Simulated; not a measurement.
# Ge15Se16, r2SCAN: a self-consistent calculation at fixed positions

Program: an electronic-structure code (development build), plane waves with its own PAW datasets. The cell is a crystal's, with a point defect. It was generated, and needn't be a real material.

## Input

Lengths are in Å, energies in eV and positions fractional. Keys for the starting density, mixing and convergence are left out.

```yaml
crystal:
  lattice:
    - [8.555662, 0.179389, -0.04856]
    - [0.156453, 7.744849, -0.096171]
    - [4.296245, 3.826296, 10.648285]
  atoms:
    - { symbol: Ge, position: [0.114195, 0.181617, 0.877896] }
    - { symbol: Ge, position: [0.093708, 0.671714, 0.875206] }
    - { symbol: Ge, position: [0.609156, 0.211831, 0.887213] }
    - { symbol: Ge, position: [0.013926, 0.45901, 0.38706] }
    - { symbol: Ge, position: [0.99835, 0.923088, 0.382327] }
    - { symbol: Ge, position: [0.502268, 0.952346, 0.372257] }
    - { symbol: Ge, position: [0.503431, 0.445539, 0.386505] }
    - { symbol: Ge, position: [0.496508, 0.572217, 0.616747] }
    - { symbol: Ge, position: [0.507484, 0.077328, 0.627006] }
    - { symbol: Ge, position: [0.997184, 0.054851, 0.612386] }
    - { symbol: Ge, position: [0.005206, 0.535703, 0.634891] }
    - { symbol: Ge, position: [0.366232, 0.787942, 0.125957] }
    - { symbol: Ge, position: [0.358414, 0.275917, 0.130543] }
    - { symbol: Ge, position: [0.855255, 0.328838, 0.113944] }
    - { symbol: Ge, position: [0.88476, 0.814316, 0.114585] }
    - { symbol: Se, position: [0.198014, 0.561039, 0.139899] }
    - { symbol: Se, position: [0.170937, 0.086593, 0.143748] }
    - { symbol: Se, position: [0.687796, 0.028769, 0.138502] }
    - { symbol: Se, position: [0.665345, 0.541344, 0.152828] }
    - { symbol: Se, position: [0.190885, 0.299576, 0.655076] }
    - { symbol: Se, position: [0.176671, 0.786368, 0.666269] }
    - { symbol: Se, position: [0.666629, 0.776625, 0.64077] }
    - { symbol: Se, position: [0.699003, 0.350569, 0.643819] }
    - { symbol: Se, position: [0.316644, 0.722124, 0.334087] }
    - { symbol: Se, position: [0.341122, 0.206909, 0.347094] }
    - { symbol: Se, position: [0.817132, 0.217794, 0.340072] }
    - { symbol: Se, position: [0.812575, 0.675446, 0.358871] }
    - { symbol: Se, position: [0.325985, 0.458847, 0.865267] }
    - { symbol: Se, position: [0.320909, 0.944764, 0.835002] }
    - { symbol: Se, position: [0.802032, 0.92602, 0.846263] }
    - { symbol: Se, position: [0.832417, 0.437724, 0.861204] }
kpoints:
  mp_grid: { grid: [3, 3, 2], shift: [0.5, 0.0, 0.0] }
magnetization:
  spin_polarized: false
scf:
  occupations: { method: fermi_dirac }
  lower_state_search: "off"
hamiltonian:
  pseudopotentials: { kind: paw }
  xc: r2scan
total_charge: -1
basis:
  ecutwfc: 500
```

## Result

- Free energy: -152185.0950 eV per cell, -4909.1966 eV per atom (its zero depends on the PAW datasets)
- Energy extrapolated to zero smearing: -152184.9837 eV per cell
- Valence electrons: 467
- k-points at the start of the run: 10
- Spin: not polarised

Electrons near each atom are the smooth valence density's integral over a sphere (radii in Å: Ge 1.40, Se 1.40). The spheres may overlap, only waves up to 11 Å⁻¹ are summed, and the values aren't ionic charges.

| Atom | Electrons |
|---|---|
| Ge 1 | 12.72 |
| Ge 2 | 12.89 |
| Ge 3 | 12.62 |
| Ge 4 | 12.66 |
| Ge 5 | 12.58 |
| Ge 6 | 12.74 |
| Ge 7 | 12.67 |
| Ge 8 | 12.89 |
| Ge 9 | 12.68 |
| Ge 10 | 12.57 |
| Ge 11 | 12.82 |
| Ge 12 | 13.03 |
| Ge 13 | 13.13 |
| Ge 14 | 12.87 |
| Ge 15 | 12.72 |
| Se 16 | 15.19 |
| Se 17 | 15.26 |
| Se 18 | 15.15 |
| Se 19 | 15.17 |
| Se 20 | 15.15 |
| Se 21 | 15.21 |
| Se 22 | 15.02 |
| Se 23 | 15.07 |
| Se 24 | 15.17 |
| Se 25 | 15.18 |
| Se 26 | 15.01 |
| Se 27 | 15.11 |
| Se 28 | 15.04 |
| Se 29 | 15.12 |
| Se 30 | 14.90 |
| Se 31 | 15.09 |

Long-wave Fourier components of the smooth valence density, as its integral over the cell times exp(-iG·r), in electrons:

| h k l | d, Å | Re | Im |
|---|---|---|---|
| 0 0 1 | 10.718 | -5.18 | -8.08 |
| 1 0 0 | 7.970 | 6.44 | -7.91 |
| 1 0 1 | 7.913 | 14.9 | 3.71 |
| 0 1 0 | 7.337 | -10.7 | -8.92 |
| 0 1 1 | 7.221 | 10.1 | -12.2 |
| 1 1 1 | 5.858 | 0.37 | 12.1 |
| 1 -1 0 | 5.624 | -10.3 | -11.4 |
| 1 0 -1 | 5.511 | 4.10 | -19.8 |
| 1 0 2 | 5.455 | 8.47 | 20.8 |
| 0 0 2 | 5.359 | -56.6 | -13.9 |
| 0 1 -1 | 5.315 | 2.14 | -8.73 |
| 1 1 0 | 5.197 | 0.35 | 4.89 |
| 0 1 2 | 5.186 | 5.12 | -2.05 |
| 1 1 2 | 5.085 | -18.5 | 5.76 |

This state isn't known to be the ground state.
